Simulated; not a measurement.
# PbCu6O8, PBEsol: a self-consistent calculation at fixed positions

Program: an electronic-structure code (development build), plane waves with its own PAW datasets. The cell is strained, with displaced atoms. It was generated, and needn't be a real material.

## Input

Lengths are in Å, energies in eV and positions fractional. Keys for the starting density, mixing and convergence are left out.

```yaml
crystal:
  lattice:
    - [-0.000301, 4.335033, 4.340768]
    - [4.334481, 0.002931, 4.337536]
    - [4.334187, 4.331506, 0.003225]
  atoms:
    - { symbol: Pb, position: [0.975965, 0.996278, 0.047057] }
    - { symbol: Cu, position: [0.431658, 0.022232, 0.999877] }
    - { symbol: Cu, position: [0.454554, 0.980459, 0.509648] }
    - { symbol: Cu, position: [0.054444, 0.470742, 0.488521] }
    - { symbol: Cu, position: [0.002778, 0.525995, 0.99462] }
    - { symbol: Cu, position: [0.547187, 0.475676, 0.987983] }
    - { symbol: Cu, position: [0.007572, 0.995257, 0.514317] }
    - { symbol: O, position: [0.268733, 0.237039, 0.256185] }
    - { symbol: O, position: [0.748152, 0.719436, 0.786691] }
    - { symbol: O, position: [0.767752, 0.251391, 0.245977] }
    - { symbol: O, position: [0.221137, 0.759646, 0.264437] }
    - { symbol: O, position: [0.26343, 0.71946, 0.796436] }
    - { symbol: O, position: [0.735313, 0.233134, 0.767074] }
    - { symbol: O, position: [0.28031, 0.221827, 0.759575] }
    - { symbol: O, position: [0.777074, 0.754223, 0.226188] }
kpoints:
  mp_grid: { grid: [4, 4, 4], shift: [0.0, 0.0, 0.0] }
magnetization:
  spin_polarized: false
scf:
  occupations: { method: fermi_dirac }
  lower_state_search: "off"
hamiltonian:
  pseudopotentials: { kind: paw }
  xc: pbesol
basis:
  ecutwfc: 420
```

## Result

- Free energy: -55757.8818 eV per cell, -3717.1921 eV per atom (its zero depends on the PAW datasets)
- Energy extrapolated to zero smearing: -55757.7020 eV per cell
- Valence electrons: 176
- k-points at the start of the run: 36
- Spin: not polarised

Electrons near each atom are the smooth valence density's integral over a sphere (radii in Å: Pb 1.40, Cu 1.40, O 0.95). The spheres may overlap, only waves up to 11 Å⁻¹ are summed, and the values aren't ionic charges.

| Atom | Electrons |
|---|---|
| Pb 1 | 12.81 |
| Cu 2 | 19.20 |
| Cu 3 | 18.70 |
| Cu 4 | 18.55 |
| Cu 5 | 18.78 |
| Cu 6 | 18.85 |
| Cu 7 | 18.46 |
| O 8 | 5.61 |
| O 9 | 5.52 |
| O 10 | 5.64 |
| O 11 | 5.67 |
| O 12 | 5.58 |
| O 13 | 5.52 |
| O 14 | 5.65 |
| O 15 | 5.67 |

Long-wave Fourier components of the smooth valence density, as the integral over the cell of the density times exp(-iG·r), in electrons:

| h k l | d, Å | Re | Im |
|---|---|---|---|
| 1 0 0 | 5.008 | 12.3 | -11.9 |
| 1 1 1 | 5.007 | 10.7 | 1.24 |
| 0 1 0 | 5.003 | 11.3 | -2.52 |
| 0 0 1 | 5.003 | 14.1 | -0.23 |
| 1 1 0 | 4.338 | -20.6 | -4.78 |
| 0 1 1 | 4.335 | -23.3 | -1.50 |
| 1 0 1 | 4.332 | -21.0 | 3.65 |
| 2 1 1 | 3.067 | -22.3 | 2.34 |
| 1 0 -1 | 3.066 | -19.6 | 16.5 |
| 1 2 1 | 3.066 | -23.7 | -0.52 |
| 1 -1 0 | 3.064 | -18.7 | -14.9 |
| 1 1 2 | 3.064 | -20.9 | -11.4 |
| 0 1 -1 | 3.063 | -22.1 | 2.23 |
| 2 1 0 | 2.616 | 4.62 | 33.7 |

This state isn't known to be the ground state.
